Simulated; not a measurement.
# As2Sr2Ag2, PBE: a self-consistent calculation at fixed positions

Program: an electronic-structure code (development build), plane waves with its own PAW datasets. The cell is a known structure type with other elements put in, then strained and with its atoms displaced. It was generated, and needn't be a real material.

## Input

Lengths are in Å, energies in eV and positions fractional. Keys for the starting density, mixing and convergence are left out.

```yaml
crystal:
  lattice:
    - [4.353012, 0.0141, 0.046332]
    - [-2.164295, 3.730398, -0.045041]
    - [0.086485, -0.04715, 8.093633]
  atoms:
    - { symbol: As, position: [0.307995, 0.677082, 0.232462] }
    - { symbol: As, position: [0.65172, 0.324638, 0.729148] }
    - { symbol: Sr, position: [0.053999, 0.02677, 0.978396] }
    - { symbol: Sr, position: [0.032671, 0.994096, 0.530737] }
    - { symbol: Ag, position: [0.268852, 0.594613, 0.713016] }
    - { symbol: Ag, position: [0.674466, 0.381577, 0.250374] }
kpoints:
  mp_grid: { grid: [5, 5, 3], shift: [0.5, 0.5, 0.5] }
magnetization:
  spin_polarized: false
scf:
  occupations: { method: fermi_dirac }
  lower_state_search: "off"
hamiltonian:
  pseudopotentials: { kind: paw }
  xc: pbe
basis:
  ecutwfc: 420
```

## Result

- Free energy: -31984.5009 eV per cell, -5330.7501 eV per atom (its zero depends on the PAW datasets)
- Energy extrapolated to zero smearing: -31984.4888 eV per cell
- Valence electrons: 88
- k-points at the start of the run: 38
- Spin: not polarised

Electrons near each atom are the smooth valence density's integral over a sphere (radii in Å: As 1.40, Sr 1.40, Ag 1.40). The spheres may overlap, only waves up to 11 Å⁻¹ are summed, and the values aren't ionic charges.

| Atom | Electrons |
|---|---|
| As 1 | 14.28 |
| As 2 | 14.48 |
| Sr 3 | 8.10 |
| Sr 4 | 8.23 |
| Ag 5 | 18.45 |
| Ag 6 | 18.30 |

Long-wave Fourier components of the smooth valence density, as the integral over the cell of the density times exp(-iG·r), in electrons:

| h k l | d, Å | Re | Im |
|---|---|---|---|
| 0 0 1 | 8.092 | -4.37 | 2.26 |
| 0 0 2 | 4.046 | -39.7 | -13.0 |
| 1 0 0 | 3.772 | -7.89 | -6.02 |
| 1 -1 0 | 3.750 | -12.3 | -5.30 |
| 0 1 0 | 3.737 | -21.3 | -2.45 |
| 1 0 1 | 3.435 | 7.55 | 4.10 |
| 1 -1 1 | 3.435 | -5.74 | 1.33 |
| 0 1 -1 | 3.408 | -0.10 | -1.13 |
| 1 0 -1 | 3.402 | -6.27 | -3.84 |
| 0 1 1 | 3.378 | 5.49 | 0.21 |
| 1 -1 -1 | 3.371 | 8.48 | -1.82 |
| 1 -1 2 | 2.784 | 30.4 | 6.36 |
| 1 0 2 | 2.776 | 17.7 | 1.30 |
| 0 1 -2 | 2.761 | 30.6 | -4.44 |

This state isn't known to be the ground state.
